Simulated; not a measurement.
# Ge4Ce2, PBE: a self-consistent calculation at fixed positions

Program: an electronic-structure code (development build), plane waves with its own PAW datasets. The cell is strained, with displaced atoms. It was generated, and needn't be a real material.

## Input

Lengths are in Å, energies in eV and positions fractional. Keys for the starting density, mixing and convergence are left out.

```yaml
crystal:
  lattice:
    - [0.02087, 4.325221, 0.006346]
    - [4.245656, 0.02087, 0.069176]
    - [2.016748, 2.162357, -7.127699]
  atoms:
    - { symbol: Ge, position: [0.46435, 0.390413, 0.162366] }
    - { symbol: Ge, position: [0.175496, 0.666657, 0.696431] }
    - { symbol: Ge, position: [0.3094, 0.856908, 0.342986] }
    - { symbol: Ge, position: [0.60708, 0.541607, 0.818756] }
    - { symbol: Ce, position: [0.026959, 0.993518, 0.006151] }
    - { symbol: Ce, position: [0.654212, 0.239058, 0.522704] }
kpoints:
  mp_grid: { grid: [4, 5, 3], shift: [0.0, 0.0, 0.5] }
magnetization:
  spin_polarized: true
scf:
  occupations: { method: fermi_dirac, width: 0.0876 }
hamiltonian:
  pseudopotentials: { kind: paw }
  xc: pbe
basis:
  ecutwfc: 420
```

## Result

- Free energy: -30333.6748 eV per cell, -5055.6125 eV per atom (its zero depends on the PAW datasets)
- Energy extrapolated to zero smearing: -30333.5287 eV per cell
- Valence electrons: 80
- k-points at the start of the run: 31
- Spin: collinear
- Total spin moment of the cell: about 1.1 μB

Electrons near each atom are the smooth valence density's integral over a sphere (radii in Å: Ge 1.40, Ce 1.40). The spheres may overlap, only waves up to 11 Å⁻¹ are summed, and the values aren't ionic charges. The spin moments are the program's own, from other spheres that don't overlap.

| Atom | Electrons | Spin moment, μB |
|---|---|---|
| Ge 1 | 13.16 | 0.00 |
| Ge 2 | 13.30 | 0.00 |
| Ge 3 | 13.15 | 0.00 |
| Ge 4 | 13.31 | 0.00 |
| Ce 5 | 9.35 | 0.54 |
| Ce 6 | 9.41 | 0.47 |

Long-wave Fourier components of the smooth valence density, as the integral over the cell of the density times exp(-iG·r), in electrons:

| h k l | d, Å | Re | Im |
|---|---|---|---|
| 0 0 1 | 7.163 | 0.87 | 3.19 |
| 1 0 0 | 4.144 | -16.0 | -11.5 |
| 1 0 1 | 4.137 | -6.62 | 12.6 |
| 0 1 0 | 4.106 | -10.7 | 7.64 |
| 0 1 1 | 4.033 | -14.2 | -17.3 |
| 0 0 2 | 3.581 | -12.6 | -0.39 |
| 0 1 -1 | 3.225 | 3.51 | 8.06 |
| 1 0 -1 | 3.210 | 7.54 | -3.32 |
| 1 0 2 | 3.201 | 6.93 | 7.73 |
| 0 1 2 | 3.122 | 5.50 | -5.07 |
| 1 1 1 | 3.044 | 0.62 | 0.72 |
| 1 -1 0 | 3.015 | -0.87 | -13.9 |
| 1 1 0 | 2.827 | 28.3 | 1.64 |
| 1 -1 1 | 2.800 | 20.4 | -2.53 |

This state isn't known to be the ground state. An open f shell has many self-consistent states, and a run often ends in a higher one.
